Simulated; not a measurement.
# Th4Ge4, PBE with spin-orbit coupling: a self-consistent calculation at fixed positions

Program: an electronic-structure code (development build), plane waves with its own PAW datasets. The cell is strained, with displaced atoms. It was generated, and needn't be a real material.

## Input

Lengths are in Å, energies in eV and positions fractional. Keys for the starting density, mixing and convergence are left out.

```yaml
crystal:
  lattice:
    - [-3.084801, 3.33972, 6.122733]
    - [3.1309, -3.063132, 6.007488]
    - [3.07488, 3.168455, 0.080672]
  atoms:
    - { symbol: Th, position: [0.259265, 0.254719, 0.99609] }
    - { symbol: Th, position: [0.25754, 0.746407, 0.487965] }
    - { symbol: Th, position: [0.750022, 0.24522, 0.486563] }
    - { symbol: Th, position: [0.744072, 0.746733, 0.993257] }
    - { symbol: Ge, position: [0.997894, 0.00851, 0.00483] }
    - { symbol: Ge, position: [0.997585, 0.491464, 0.494986] }
    - { symbol: Ge, position: [0.499993, 0.998322, 0.505464] }
    - { symbol: Ge, position: [0.497356, 0.497572, 0.004124] }
kpoints:
  mp_grid: { grid: [3, 3, 4], shift: [0.5, 0.5, 0.5] }
magnetization:
  noncollinear: true
  spin_orbit: true
scf:
  occupations: { method: gaussian, width: 0.2904 }
hamiltonian:
  pseudopotentials: { kind: paw_fr }
  xc: pbe
basis:
  ecutwfc: 420
```

## Result

- Free energy: -70413.9772 eV per cell, -8801.7472 eV per atom (its zero depends on the PAW datasets)
- Energy extrapolated to zero smearing: -70413.9217 eV per cell
- Valence electrons: 104
- k-points at the start of the run: 18
- Spin: spinor wavefunctions, with every site's spin moment under 0.01 μB

Electrons near each atom are the smooth valence density's integral over a sphere (radii in Å: Th 1.40, Ge 1.40). The spheres may overlap, only waves up to 11 Å⁻¹ are summed, and the values aren't ionic charges.

| Atom | Electrons |
|---|---|
| Th 1 | 8.44 |
| Th 2 | 8.42 |
| Th 3 | 8.44 |
| Th 4 | 8.42 |
| Ge 5 | 13.00 |
| Ge 6 | 13.02 |
| Ge 7 | 13.08 |
| Ge 8 | 13.11 |

Long-wave Fourier components of the smooth valence density, as its integral over the cell times exp(-iG·r), in electrons:

| h k l | d, Å | Re | Im |
|---|---|---|---|
| 1 0 0 | 7.272 | -1.37 | 0.17 |
| 0 1 0 | 7.097 | -0.40 | -1.46 |
| 1 1 0 | 6.061 | 0.06 | -0.80 |
| 1 -1 0 | 4.459 | 0.00 | 1.99 |
| 0 0 1 | 4.411 | 0.04 | -1.27 |
| 1 0 1 | 3.850 | -0.34 | -1.01 |
| 0 1 -1 | 3.749 | -0.18 | -0.95 |
| 0 1 1 | 3.743 | -0.57 | 0.38 |
| 2 1 0 | 3.716 | 0.81 | -1.63 |
| 1 0 -1 | 3.697 | -0.23 | 0.54 |
| 1 2 0 | 3.645 | 1.25 | -0.45 |
| 2 0 0 | 3.636 | 22.1 | 1.71 |
| 1 1 1 | 3.630 | 22.1 | -0.94 |
| 0 2 0 | 3.549 | 22.2 | 0.11 |

This state isn't known to be the ground state.
